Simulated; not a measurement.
# O6Ba2YGe, a composed functional: a self-consistent calculation at fixed positions

Program: an electronic-structure code (development build), plane waves with its own PAW datasets. The cell is a known structure type with other elements put in, at an estimated volume. It was generated, and needn't be a real material.

## Input

Lengths are in Å, energies in eV and positions fractional. Keys for the starting density, mixing and convergence are left out.

```yaml
crystal:
  lattice:
    - [0.0, 4.240781, 4.240781]
    - [4.240781, 0.0, 4.240781]
    - [4.240781, 4.240781, 0.0]
  atoms:
    - { symbol: O, position: [0.7343, 0.2657, 0.2657] }
    - { symbol: O, position: [0.2657, 0.7343, 0.2657] }
    - { symbol: O, position: [0.2657, 0.7343, 0.7343] }
    - { symbol: O, position: [0.7343, 0.2657, 0.7343] }
    - { symbol: O, position: [0.2657, 0.2657, 0.7343] }
    - { symbol: O, position: [0.7343, 0.7343, 0.2657] }
    - { symbol: Ba, position: [0.25, 0.25, 0.25] }
    - { symbol: Ba, position: [0.75, 0.75, 0.75] }
    - { symbol: "Y", position: [0.0, 0.0, 0.0] }
    - { symbol: Ge, position: [0.5, 0.5, 0.5] }
kpoints:
  mp_grid: { grid: [2, 2, 2], shift: [0, 0, 0] }
magnetization:
  spin_polarized: false
scf:
  occupations: { method: fermi_dirac }
hamiltonian:
  pseudopotentials: { kind: paw }
  xc:
    exchange: pbe
    correlation: pbe
    exx: { coeff: 0.462, omega: 0.299 }
basis:
  ecutwfc: 420
```

## Result

The hybrid ran on the mesh above. Its free energy and density were then corrected to a 4×4×4 mesh, by adding the change that a PBE run showed between the two meshes.

- Free energy: -23477.7488 eV per cell, -2347.7749 eV per atom (its zero depends on the PAW datasets)
- Valence electrons: 81
- k-points at the start of the run: 3
- Spin: not polarised

Electrons near each atom are the smooth valence density's integral over a sphere (radii in Å: O 0.95, Ba 1.40, Y 1.40, Ge 1.40). The spheres may overlap, only waves up to 11 Å⁻¹ are summed, and the values aren't ionic charges.

| Atom | Electrons |
|---|---|
| O 1 | 5.68 |
| O 2 | 5.68 |
| O 3 | 5.68 |
| O 4 | 5.68 |
| O 5 | 5.68 |
| O 6 | 5.68 |
| Ba 7 | 7.33 |
| Ba 8 | 7.33 |
| Y 9 | 9.02 |
| Ge 10 | 13.60 |

Long-wave Fourier components of the smooth valence density, as its integral over the cell times exp(-iG·r), in electrons:

| h k l | d, Å | Re | Im |
|---|---|---|---|
| 0 0 1 | 4.897 | -7.03 | 0.00 |
| 0 1 0 | 4.897 | -7.03 | 0.00 |
| 1 0 0 | 4.897 | -7.03 | 0.00 |
| 1 1 1 | 4.897 | -7.03 | 0.00 |
| 0 1 1 | 4.241 | 18.0 | 0.00 |
| 1 0 1 | 4.241 | 18.0 | 0.00 |
| 1 1 0 | 4.241 | 18.0 | 0.00 |
| 0 1 -1 | 2.999 | 12.7 | 0.00 |
| 1 0 -1 | 2.999 | 12.7 | 0.00 |
| 1 1 2 | 2.999 | 12.7 | 0.00 |
| 1 2 1 | 2.999 | 12.7 | 0.00 |
| 1 -1 0 | 2.999 | 12.7 | 0.00 |
| 2 1 1 | 2.999 | 12.7 | 0.00 |
| 0 1 2 | 2.557 | -3.54 | 0.00 |

This state isn't known to be the ground state.
